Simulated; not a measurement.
# BeLi2I, HSE06: a self-consistent calculation at fixed positions

Program: an electronic-structure code (development build), plane waves with its own PAW datasets. The cell is a known structure type with other elements put in, then strained and with its atoms displaced. It was generated, and needn't be a real material.

## Input

Lengths are in Å, energies in eV and positions fractional. Keys for the starting density, mixing and convergence are left out.

```yaml
crystal:
  lattice:
    - [0.026588, 3.402657, 3.30088]
    - [3.370094, 0.01872, 3.308748]
    - [3.373429, 3.413861, 0.015384]
  atoms:
    - { symbol: Be, position: [0.971088, 0.004837, 0.038886] }
    - { symbol: Li, position: [0.174119, 0.353976, 0.181446] }
    - { symbol: Li, position: [0.494014, 0.403061, 0.620028] }
    - { symbol: I, position: [0.807405, 0.707562, 0.711025] }
kpoints:
  mp_grid: { grid: [3, 3, 3], shift: [0, 0, 0] }
magnetization:
  spin_polarized: false
scf:
  occupations: { method: fermi_dirac }
hamiltonian:
  pseudopotentials: { kind: paw }
  xc: hse06
basis:
  ecutwfc: 420
```

## Result

The hybrid ran on the mesh above. Its free energy and density were then corrected to a 5×5×5 mesh, by adding the change that a PBE run showed between the two meshes.

- Free energy: -8017.6620 eV per cell, -2004.4155 eV per atom (its zero depends on the PAW datasets)
- Valence electrons: 25
- k-points at the start of the run: 14
- Spin: not polarised

Electrons near each atom are the smooth valence density's integral over a sphere (radii in Å: Be 1.31, Li 1.40, I 1.40). The spheres may overlap, only waves up to 11 Å⁻¹ are summed, and the values aren't ionic charges.

| Atom | Electrons |
|---|---|
| Be 1 | 1.49 |
| Li 2 | 2.66 |
| Li 3 | 2.71 |
| I 4 | 15.08 |

Long-wave Fourier components of the smooth valence density, as its integral over the cell times exp(-iG·r), in electrons:

| h k l | d, Å | Re | Im |
|---|---|---|---|
| 1 1 1 | 3.892 | 0.13 | -9.80 |
| 0 0 1 | 3.868 | -2.62 | 11.1 |
| 0 1 0 | 3.864 | -5.19 | 8.80 |
| 1 0 0 | 3.852 | 4.04 | 9.46 |
| 1 0 1 | 3.399 | -10.0 | -1.60 |
| 0 1 1 | 3.358 | -8.90 | -5.42 |
| 1 1 0 | 3.297 | -10.5 | 2.61 |
| 1 1 2 | 2.400 | 9.89 | 2.89 |
| 1 -1 0 | 2.378 | 8.61 | -4.14 |
| 2 1 1 | 2.369 | 10.7 | -0.68 |
| 0 1 -1 | 2.364 | 9.18 | 0.39 |
| 1 2 1 | 2.361 | 10.2 | 3.40 |
| 1 0 -1 | 2.345 | 9.33 | -3.23 |
| 2 1 2 | 2.049 | 0.12 | 7.15 |

This state isn't known to be the ground state.
